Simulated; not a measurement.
# Ge10B5Li20, r2SCAN: a self-consistent calculation at fixed positions

Program: an electronic-structure code (development build), plane waves with its own PAW datasets. The cell is a slab in vacuum. It was generated, and needn't be a real material.

## Input

Lengths are in Å, energies in eV and positions fractional. Keys for the starting density, mixing and convergence are left out.

```yaml
crystal:
  lattice:
    - [4.469081, 0.0, 0.0]
    - [-2.374073, -6.275716, 0.0]
    - [0.0, 0.0, 29.050947]
  atoms:
    - { symbol: Ge, position: [0.809166, 0.127002, 0.125112] }
    - { symbol: Ge, position: [0.201103, 0.98032, 0.263042] }
    - { symbol: Ge, position: [0.644283, 0.900168, 0.392134] }
    - { symbol: Ge, position: [0.048422, 0.731531, 0.530214] }
    - { symbol: Ge, position: [0.455204, 0.639528, 0.663842] }
    - { symbol: Ge, position: [0.587727, 0.711309, 0.108809] }
    - { symbol: Ge, position: [0.014697, 0.577926, 0.243585] }
    - { symbol: Ge, position: [0.414564, 0.448856, 0.373066] }
    - { symbol: Ge, position: [0.83419, 0.344013, 0.507299] }
    - { symbol: Ge, position: [0.264747, 0.215442, 0.643616] }
    - { symbol: B, position: [0.379048, 0.295456, 0.087174] }
    - { symbol: B, position: [0.814358, 0.162587, 0.219588] }
    - { symbol: B, position: [0.231796, 0.0514, 0.353265] }
    - { symbol: B, position: [0.637183, 0.907295, 0.487896] }
    - { symbol: B, position: [0.043848, 0.802393, 0.623541] }
    - { symbol: Li, position: [0.998624, 0.477271, 0.050193] }
    - { symbol: Li, position: [0.370413, 0.331626, 0.185329] }
    - { symbol: Li, position: [0.794958, 0.21072, 0.31427] }
    - { symbol: Li, position: [0.218067, 0.104857, 0.454565] }
    - { symbol: Li, position: [0.636528, 0.977984, 0.586994] }
    - { symbol: Li, position: [0.806055, 0.08649, 0.027078] }
    - { symbol: Li, position: [0.215979, 0.950812, 0.166881] }
    - { symbol: Li, position: [0.62162, 0.830472, 0.298973] }
    - { symbol: Li, position: [0.001392, 0.701787, 0.43102] }
    - { symbol: Li, position: [0.441165, 0.580402, 0.566387] }
    - { symbol: Li, position: [0.226356, 0.914783, 0.069282] }
    - { symbol: Li, position: [0.632031, 0.807551, 0.206093] }
    - { symbol: Li, position: [0.061193, 0.698699, 0.337824] }
    - { symbol: Li, position: [0.445585, 0.562426, 0.475112] }
    - { symbol: Li, position: [0.880286, 0.458969, 0.607663] }
    - { symbol: Li, position: [0.572538, 0.616069, 0.011067] }
    - { symbol: Li, position: [0.981378, 0.486098, 0.145071] }
    - { symbol: Li, position: [0.398281, 0.377337, 0.279729] }
    - { symbol: Li, position: [0.815503, 0.246382, 0.412387] }
    - { symbol: Li, position: [0.221225, 0.113912, 0.54393] }
kpoints:
  mp_grid: { grid: [4, 3, 1], shift: [0.0, 0.5, 0.0] }
magnetization:
  spin_polarized: false
scf:
  occupations: { method: fermi_dirac }
  lower_state_search: "off"
hamiltonian:
  pseudopotentials: { kind: paw }
  xc: r2scan
basis:
  ecutwfc: 500
```

## Result

- Free energy: -47904.5523 eV per cell, -1368.7015 eV per atom (its zero depends on the PAW datasets)
- Energy extrapolated to zero smearing: -47904.3010 eV per cell
- Valence electrons: 215
- k-points at the start of the run: 7
- Spin: not polarised

Electrons near each atom are the smooth valence density's integral over a sphere (radii in Å: Ge 1.40, B 1.15, Li 1.40). The spheres may overlap, only waves up to 11 Å⁻¹ are summed, and the values aren't ionic charges.

| Atom | Electrons |
|---|---|
| Ge 1 | 12.84 |
| Ge 2 | 12.88 |
| Ge 3 | 12.82 |
| Ge 4 | 12.87 |
| Ge 5 | 12.52 |
| Ge 6 | 12.79 |
| Ge 7 | 12.84 |
| Ge 8 | 12.74 |
| Ge 9 | 12.84 |
| Ge 10 | 12.58 |
| B 11 | 2.15 |
| B 12 | 2.21 |
| B 13 | 2.21 |
| B 14 | 2.19 |
| B 15 | 2.15 |
| Li 16 | 2.56 |
| Li 17 | 2.59 |
| Li 18 | 2.61 |
| Li 19 | 2.57 |
| Li 20 | 2.54 |
| Li 21 | 2.39 |
| Li 22 | 2.61 |
| Li 23 | 2.75 |
| Li 24 | 2.59 |
| Li 25 | 2.72 |
| Li 26 | 2.65 |
| Li 27 | 2.75 |
| Li 28 | 2.77 |
| Li 29 | 2.80 |
| Li 30 | 2.76 |
| Li 31 | 2.38 |
| Li 32 | 2.74 |
| Li 33 | 2.73 |
| Li 34 | 2.82 |
| Li 35 | 2.70 |

Long-wave Fourier components of the smooth valence density, as its integral over the cell times exp(-iG·r), in electrons:

| h k l | d, Å | Re | Im |
|---|---|---|---|
| 0 0 1 | 29.051 | -56.7 | -67.1 |
| 0 0 2 | 14.525 | 5.14 | -42.7 |
| 0 0 3 | 9.684 | 3.13 | -0.17 |
| 0 0 4 | 7.263 | -21.5 | -5.82 |
| 0 1 0 | 6.276 | -5.33 | 12.9 |
| 0 1 1 | 6.134 | 15.3 | -13.0 |
| 0 1 -1 | 6.134 | 4.24 | 9.04 |
| 0 0 5 | 5.810 | -18.3 | -14.4 |
| 0 1 2 | 5.761 | -4.61 | 1.83 |
| 0 1 -2 | 5.761 | -5.69 | -4.45 |
| 0 1 3 | 5.266 | -4.44 | -2.62 |
| 0 1 -3 | 5.266 | -1.46 | 4.52 |
| 0 0 6 | 4.842 | 1.96 | -0.39 |
| 0 1 4 | 4.748 | -2.08 | 3.34 |

This state isn't known to be the ground state.
